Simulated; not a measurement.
# NaBeRe3, PBE: a self-consistent calculation at fixed positions

Program: an electronic-structure code (development build), plane waves with its own PAW datasets. The cell is a known structure type with other elements put in, at an estimated volume. It was generated, and needn't be a real material.

## Input

Lengths are in Å, energies in eV and positions fractional. Keys for the starting density, mixing and convergence are left out.

```yaml
crystal:
  lattice:
    - [3.70887, 0.0, 0.0]
    - [0.0, 3.70887, 0.0]
    - [0.0, 0.0, 3.70887]
  atoms:
    - { symbol: Na, position: [0.5, 0.5, 0.5] }
    - { symbol: Be, position: [0.0, 0.0, 0.0] }
    - { symbol: Re, position: [0.0, 0.0, 0.5] }
    - { symbol: Re, position: [0.5, 0.0, 0.0] }
    - { symbol: Re, position: [0.0, 0.5, 0.0] }
kpoints:
  mp_grid: { grid: [5, 5, 5], shift: [0.0, 0.0, 0.0] }
magnetization:
  spin_polarized: false
scf:
  occupations: { method: fermi_dirac }
  lower_state_search: "off"
hamiltonian:
  pseudopotentials: { kind: paw }
  xc: pbe
basis:
  ecutwfc: 420
```

## Result

- Free energy: -34168.4467 eV per cell, -6833.6893 eV per atom (its zero depends on the PAW datasets)
- Energy extrapolated to zero smearing: -34168.4027 eV per cell
- Valence electrons: 56
- k-points at the start of the run: 10
- Spin: not polarised

Electrons near each atom are the smooth valence density's integral over a sphere (radii in Å: Na 1.40, Be 1.31, Re 1.40). The spheres may overlap, only waves up to 11 Å⁻¹ are summed, and the values aren't ionic charges.

| Atom | Electrons |
|---|---|
| Na 1 | 9.73 |
| Be 2 | 8.41 |
| Re 3 | 14.84 |
| Re 4 | 14.84 |
| Re 5 | 14.84 |

Long-wave Fourier components of the smooth valence density, as its integral over the cell times exp(-iG·r), in electrons:

| h k l | d, Å | Re | Im |
|---|---|---|---|
| 0 0 1 | 3.709 | 3.92 | 0.00 |
| 0 1 0 | 3.709 | 3.92 | 0.00 |
| 1 0 0 | 3.709 | 3.92 | 0.00 |
| 0 1 1 | 2.623 | -0.14 | 0.00 |
| 0 1 -1 | 2.623 | -0.14 | 0.00 |
| 1 0 1 | 2.623 | -0.14 | 0.00 |
| 1 0 -1 | 2.623 | -0.14 | 0.00 |
| 1 1 0 | 2.623 | -0.14 | 0.00 |
| 1 -1 0 | 2.623 | -0.14 | 0.00 |
| 1 1 1 | 2.141 | -20.7 | 0.00 |
| 1 1 -1 | 2.141 | -20.7 | 0.00 |
| 1 -1 1 | 2.141 | -20.7 | 0.00 |
| 1 -1 -1 | 2.141 | -20.7 | 0.00 |
| 0 0 2 | 1.854 | 16.8 | 0.00 |

This state isn't known to be the ground state.
